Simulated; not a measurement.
# AgClH4, PBEsol: a self-consistent calculation at fixed positions

Program: an electronic-structure code (development build), plane waves with its own PAW datasets. The system is an isolated atom, molecule or cluster in a periodic box.

## Input

Lengths are in Å, energies in eV and positions fractional. Keys for the starting density, mixing and convergence are left out.

```yaml
crystal:
  lattice:
    - [15.149737, 0.0, 0.0]
    - [0.0, 15.149737, 0.0]
    - [0.0, 0.0, 15.149737]
  atoms:
    - { symbol: Ag, position: [0.5, 0.5, 0.5] }
    - { symbol: Cl, position: [0.660785591, 0.5, 0.5] }
    - { symbol: H, position: [0.446043293, 0.593455758, 0.5] }
    - { symbol: H, position: [0.446043293, 0.406544242, 0.5] }
    - { symbol: H, position: [0.5, 0.5, 0.607913414] }
    - { symbol: H, position: [0.5, 0.5, 0.392086586] }
kpoints:
  mp_grid: { grid: [1, 1, 1], shift: [0.0, 0.0, 0.0] }
magnetization:
  spin_polarized: false
scf:
  occupations: { method: fermi_dirac }
  lower_state_search: "off"
hamiltonian:
  pseudopotentials: { kind: paw }
  xc: pbesol
basis:
  ecutwfc: 420
```

## Result

- Free energy: -8640.1363 eV per cell, -1440.0227 eV per atom (its zero depends on the PAW datasets)
- Energy extrapolated to zero smearing: -8640.0496 eV per cell
- Valence electrons: 30
- k-points at the start of the run: 1
- Spin: not polarised

Electrons near each atom are the smooth valence density's integral over a sphere (radii in Å: Ag 1.40, Cl 1.28, H 0.66). The spheres may overlap, only waves up to 11 Å⁻¹ are summed, and the values aren't ionic charges.

| Atom | Electrons |
|---|---|
| Ag 1 | 18.48 |
| Cl 2 | 6.05 |
| H 3 | 0.56 |
| H 4 | 0.56 |
| H 5 | 0.61 |
| H 6 | 0.61 |

Long-wave Fourier components of the smooth valence density, as its integral over the cell times exp(-iG·r), in electrons:

| h k l | d, Å | Re | Im |
|---|---|---|---|
| 0 0 1 | 15.150 | -28.9 | 0.00 |
| 0 1 0 | 15.150 | -29.1 | 0.00 |
| 1 0 0 | 15.150 | -26.0 | 5.25 |
| 0 1 1 | 10.713 | 28.0 | 0.00 |
| 0 1 -1 | 10.713 | 28.0 | 0.00 |
| 1 0 1 | 10.713 | 25.0 | -5.09 |
| 1 0 -1 | 10.713 | 25.0 | -5.09 |
| 1 1 0 | 10.713 | 25.2 | -5.18 |
| 1 -1 0 | 10.713 | 25.2 | -5.18 |
| 1 1 1 | 8.747 | -24.3 | 5.03 |
| 1 1 -1 | 8.747 | -24.3 | 5.03 |
| 1 -1 1 | 8.747 | -24.3 | 5.03 |
| 1 -1 -1 | 8.747 | -24.3 | 5.03 |
| 0 0 2 | 7.575 | 26.0 | 0.00 |

This state isn't known to be the ground state.
